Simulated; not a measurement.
# ZnP, r2SCAN: a self-consistent calculation at fixed positions

Program: an electronic-structure code (development build), plane waves with its own PAW datasets. The cell is a known structure type with other elements put in, then strained and with its atoms displaced. It was generated, and needn't be a real material.

## Input

Lengths are in Å, energies in eV and positions fractional. Keys for the starting density, mixing and convergence are left out.

```yaml
crystal:
  lattice:
    - [3.283642, 0.045899, 0.072374]
    - [0.045899, 3.257871, 0.006909]
    - [0.072374, 0.006909, 3.281503]
  atoms:
    - { symbol: Zn, position: [0.045135, 0.009453, 0.045479] }
    - { symbol: P, position: [0.510329, 0.44758, 0.439422] }
kpoints:
  mp_grid: { grid: [6, 6, 6], shift: [0.0, 0.0, 0.0] }
magnetization:
  spin_polarized: false
scf:
  occupations: { method: fermi_dirac }
  lower_state_search: "off"
hamiltonian:
  pseudopotentials: { kind: paw }
  xc: r2scan
basis:
  ecutwfc: 500
```

## Result

- Free energy: -4083.7699 eV per cell, -2041.8850 eV per atom (its zero depends on the PAW datasets)
- Energy extrapolated to zero smearing: -4083.7484 eV per cell
- Valence electrons: 17
- k-points at the start of the run: 112
- Spin: not polarised

Electrons near each atom are the smooth valence density's integral over a sphere (radii in Å: Zn 1.40, P 1.39). The spheres may overlap, only waves up to 11 Å⁻¹ are summed, and the values aren't ionic charges.

| Atom | Electrons |
|---|---|
| Zn 1 | 11.07 |
| P 2 | 4.24 |

Long-wave Fourier components of the smooth valence density, as its integral over the cell times exp(-iG·r), in electrons:

| h k l | d, Å | Re | Im |
|---|---|---|---|
| 1 0 0 | 3.280 | 6.36 | -2.34 |
| 0 0 1 | 3.279 | 6.51 | -3.31 |
| 0 1 0 | 3.257 | 6.80 | -1.22 |
| 1 0 1 | 2.372 | 6.89 | -3.69 |
| 1 1 0 | 2.344 | 7.53 | -2.24 |
| 0 1 1 | 2.315 | 7.26 | -1.98 |
| 0 1 -1 | 2.307 | 7.67 | 1.57 |
| 1 -1 0 | 2.280 | 7.50 | -1.82 |
| 1 0 -1 | 2.270 | 7.64 | -0.25 |
| 1 1 1 | 1.938 | 4.91 | -3.79 |
| 1 -1 1 | 1.897 | 5.22 | -2.98 |
| 1 1 -1 | 1.877 | 5.96 | -0.32 |
| 1 -1 -1 | 1.847 | 5.93 | 0.41 |
| 2 0 0 | 1.640 | 4.42 | -2.87 |

This state isn't known to be the ground state.
